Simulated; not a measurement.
# VNaO3, HSE06: a self-consistent calculation at fixed positions

Program: an electronic-structure code (development build), plane waves with its own PAW datasets. The cell is a known structure type with other elements put in, at an estimated volume. It was generated, and needn't be a real material.

## Input

Lengths are in Å, energies in eV and positions fractional. Keys for the starting density, mixing and convergence are left out.

```yaml
crystal:
  lattice:
    - [3.832669, 0.0, 0.0]
    - [0.0, 3.832669, 0.0]
    - [0.0, 0.0, 3.832669]
  atoms:
    - { symbol: V, position: [0.5, 0.5, 0.5] }
    - { symbol: Na, position: [0.0, 0.0, 0.0] }
    - { symbol: O, position: [0.5, 0.5, 0.0] }
    - { symbol: O, position: [0.0, 0.5, 0.5] }
    - { symbol: O, position: [0.5, 0.0, 0.5] }
kpoints:
  mp_grid: { grid: [3, 3, 3], shift: [0, 0, 0] }
magnetization:
  spin_polarized: false
scf:
  occupations: { method: fermi_dirac, width: 0.1095 }
hamiltonian:
  pseudopotentials: { kind: paw }
  xc: hse06
basis:
  ecutwfc: 420
```

## Result

The hybrid ran on the mesh above. Its free energy and density were then corrected to a 5×5×5 mesh, by adding the change that a PBE run showed between the two meshes.

- Free energy: -6101.7864 eV per cell, -1220.3573 eV per atom (its zero depends on the PAW datasets)
- Valence electrons: 40
- k-points at the start of the run: 4
- Spin: not polarised

Electrons near each atom are the smooth valence density's integral over a sphere (radii in Å: V 1.40, Na 1.40, O 0.95). The spheres may overlap, only waves up to 11 Å⁻¹ are summed, and the values aren't ionic charges.

| Atom | Electrons |
|---|---|
| V 1 | 13.25 |
| Na 2 | 8.22 |
| O 3 | 5.69 |
| O 4 | 5.69 |
| O 5 | 5.69 |

Long-wave Fourier components of the smooth valence density, as the integral over the cell of the density times exp(-iG·r), in electrons:

| h k l | d, Å | Re | Im |
|---|---|---|---|
| 0 0 1 | 3.833 | -7.11 | 0.00 |
| 0 1 0 | 3.833 | -7.11 | 0.00 |
| 1 0 0 | 3.833 | -7.11 | 0.00 |
| 0 1 1 | 2.710 | 9.56 | 0.00 |
| 0 1 -1 | 2.710 | 9.56 | 0.00 |
| 1 0 1 | 2.710 | 9.56 | 0.00 |
| 1 0 -1 | 2.710 | 9.56 | 0.00 |
| 1 1 0 | 2.710 | 9.56 | 0.00 |
| 1 -1 0 | 2.710 | 9.56 | 0.00 |
| 1 1 1 | 2.213 | 9.83 | 0.00 |
| 1 1 -1 | 2.213 | 9.83 | 0.00 |
| 1 -1 1 | 2.213 | 9.83 | 0.00 |
| 1 -1 -1 | 2.213 | 9.83 | 0.00 |
| 0 0 2 | 1.916 | 18.9 | 0.00 |

This state isn't known to be the ground state.
